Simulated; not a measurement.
# Er5Ag10, PBE: a self-consistent calculation at fixed positions

Program: an electronic-structure code (development build), plane waves with its own PAW datasets. The cell is a slab in vacuum. It was generated, and needn't be a real material.

## Input

Lengths are in Å, energies in eV and positions fractional. Keys for the starting density, mixing and convergence are left out.

```yaml
crystal:
  lattice:
    - [4.851561, 0.0, 0.0]
    - [-0.080584, 3.349465, 0.0]
    - [0.0, 0.0, 33.079015]
  atoms:
    - { symbol: Er, position: [0.062642, 0.948329, 0.015267] }
    - { symbol: Er, position: [0.60445, 0.903808, 0.143532] }
    - { symbol: Er, position: [0.125944, 0.899682, 0.264332] }
    - { symbol: Er, position: [0.623061, 0.822854, 0.381294] }
    - { symbol: Er, position: [0.155115, 0.770056, 0.50323] }
    - { symbol: Ag, position: [0.571844, 0.532678, 0.062036] }
    - { symbol: Ag, position: [0.10501, 0.352078, 0.193729] }
    - { symbol: Ag, position: [0.642546, 0.381564, 0.304883] }
    - { symbol: Ag, position: [0.164044, 0.35569, 0.433716] }
    - { symbol: Ag, position: [0.7517, 0.336396, 0.550295] }
    - { symbol: Ag, position: [0.073465, 0.424504, 0.098342] }
    - { symbol: Ag, position: [0.62552, 0.363062, 0.231993] }
    - { symbol: Ag, position: [0.20158, 0.402107, 0.346103] }
    - { symbol: Ag, position: [0.604614, 0.315914, 0.472941] }
    - { symbol: Ag, position: [0.194044, 0.288888, 0.595414] }
kpoints:
  mp_grid: { grid: [4, 5, 1], shift: [0.0, 0.0, 0.0] }
magnetization:
  spin_polarized: false
scf:
  occupations: { method: fermi_dirac }
  lower_state_search: "off"
hamiltonian:
  pseudopotentials: { kind: paw }
  xc: pbe
basis:
  ecutwfc: 420
```

## Result

- Free energy: -136335.9536 eV per cell, -9089.0636 eV per atom (its zero depends on the PAW datasets)
- Energy extrapolated to zero smearing: -136334.5018 eV per cell
- Valence electrons: 300
- k-points at the start of the run: 11
- Spin: not polarised

Electrons near each atom are the smooth valence density's integral over a sphere (radii in Å: Er 1.40, Ag 1.40). The spheres may overlap, only waves up to 11 Å⁻¹ are summed, and the values aren't ionic charges.

| Atom | Electrons |
|---|---|
| Er 1 | 19.95 |
| Er 2 | 19.94 |
| Er 3 | 20.05 |
| Er 4 | 20.02 |
| Er 5 | 20.08 |
| Ag 6 | 18.08 |
| Ag 7 | 18.14 |
| Ag 8 | 18.30 |
| Ag 9 | 18.20 |
| Ag 10 | 18.06 |
| Ag 11 | 18.08 |
| Ag 12 | 18.26 |
| Ag 13 | 18.19 |
| Ag 14 | 18.20 |
| Ag 15 | 17.92 |

Long-wave Fourier components of the smooth valence density, as its integral over the cell times exp(-iG·r), in electrons:

| h k l | d, Å | Re | Im |
|---|---|---|---|
| 0 0 1 | 33.079 | -49.7 | -138 |
| 0 0 2 | 16.540 | 36.3 | -26.9 |
| 0 0 3 | 11.026 | -16.2 | -6.75 |
| 0 0 4 | 8.270 | 19.6 | -37.3 |
| 0 0 5 | 6.616 | -0.63 | -11.4 |
| 0 0 6 | 5.513 | -5.97 | -12.0 |
| 1 0 0 | 4.850 | 9.65 | -15.5 |
| 1 0 1 | 4.799 | 11.7 | 19.9 |
| 1 0 -1 | 4.799 | 4.85 | 0.01 |
| 0 0 7 | 4.726 | -2.18 | -10.7 |
| 1 0 2 | 4.654 | 15.3 | -23.0 |
| 1 0 -2 | 4.654 | 12.2 | 6.25 |
| 1 0 3 | 4.440 | 5.77 | 8.14 |
| 1 0 -3 | 4.440 | -0.08 | -25.2 |

This state isn't known to be the ground state.
